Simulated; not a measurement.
# Ga2Se6, Hartree-Fock: a self-consistent calculation at fixed positions

Program: an electronic-structure code (development build), plane waves with its own PAW datasets. The cell is a known structure type with other elements put in, at an estimated volume. It was generated, and needn't be a real material.

## Input

Lengths are in Å, energies in eV and positions fractional. Keys for the starting density, mixing and convergence are left out.

```yaml
crystal:
  lattice:
    - [2.918354, 4.398166, 0.0]
    - [2.918354, -4.398166, 0.0]
    - [0.0, 0.0, -8.560506]
  atoms:
    - { symbol: Ga, position: [0.2138, 0.7862, 0.75] }
    - { symbol: Ga, position: [0.7862, 0.2138, 0.25] }
    - { symbol: Se, position: [0.6004, 0.7056, 0.75] }
    - { symbol: Se, position: [0.7056, 0.6004, 0.25] }
    - { symbol: Se, position: [0.0338, 0.4458, 0.9315] }
    - { symbol: Se, position: [0.0338, 0.4458, 0.5685] }
    - { symbol: Se, position: [0.4458, 0.0338, 0.0685] }
    - { symbol: Se, position: [0.4458, 0.0338, 0.4315] }
kpoints:
  mp_grid: { grid: [3, 3, 1], shift: [0, 0, 0] }
magnetization:
  spin_polarized: false
scf:
  occupations: { method: fermi_dirac }
hamiltonian:
  pseudopotentials: { kind: paw }
  xc: hf
basis:
  ecutwfc: 420
```

## Result

The hybrid ran on the mesh above. Its free energy and density were then corrected to a 4×4×2 mesh, by adding the change that a PBE run showed between the two meshes.

- Free energy: -40055.9257 eV per cell, -5006.9907 eV per atom (its zero depends on the PAW datasets)
- Valence electrons: 122
- k-points at the start of the run: 4
- Spin: not polarised

Electrons near each atom are the smooth valence density's integral over a sphere (radii in Å: Ga 1.40, Se 1.40). The spheres may overlap, only waves up to 11 Å⁻¹ are summed, and the values aren't ionic charges.

| Atom | Electrons |
|---|---|
| Ga 1 | 12.17 |
| Ga 2 | 12.17 |
| Se 3 | 14.84 |
| Se 4 | 14.84 |
| Se 5 | 14.87 |
| Se 6 | 14.87 |
| Se 7 | 14.87 |
| Se 8 | 14.87 |

Long-wave Fourier components of the smooth valence density, as its integral over the cell times exp(-iG·r), in electrons:

| h k l | d, Å | Re | Im |
|---|---|---|---|
| 0 1 0 | 4.863 | -9.06 | 6.31 |
| 1 0 0 | 4.863 | -9.06 | 6.31 |
| 1 -1 0 | 4.398 | -43.0 | 0.00 |
| 0 0 2 | 4.280 | -12.8 | 0.00 |
| 0 1 1 | 4.229 | -23.6 | -13.9 |
| 0 1 -1 | 4.229 | 23.6 | 13.9 |
| 1 0 1 | 4.229 | 23.6 | 13.9 |
| 1 0 -1 | 4.229 | -23.6 | -13.9 |
| 1 -1 1 | 3.912 | -17.9 | 0.00 |
| 1 -1 -1 | 3.912 | 17.9 | 0.00 |
| 0 1 2 | 3.213 | 8.72 | -25.6 |
| 0 1 -2 | 3.213 | 8.72 | -25.6 |
| 1 0 2 | 3.213 | 8.72 | -25.6 |
| 1 0 -2 | 3.213 | 8.72 | -25.6 |

This state isn't known to be the ground state.
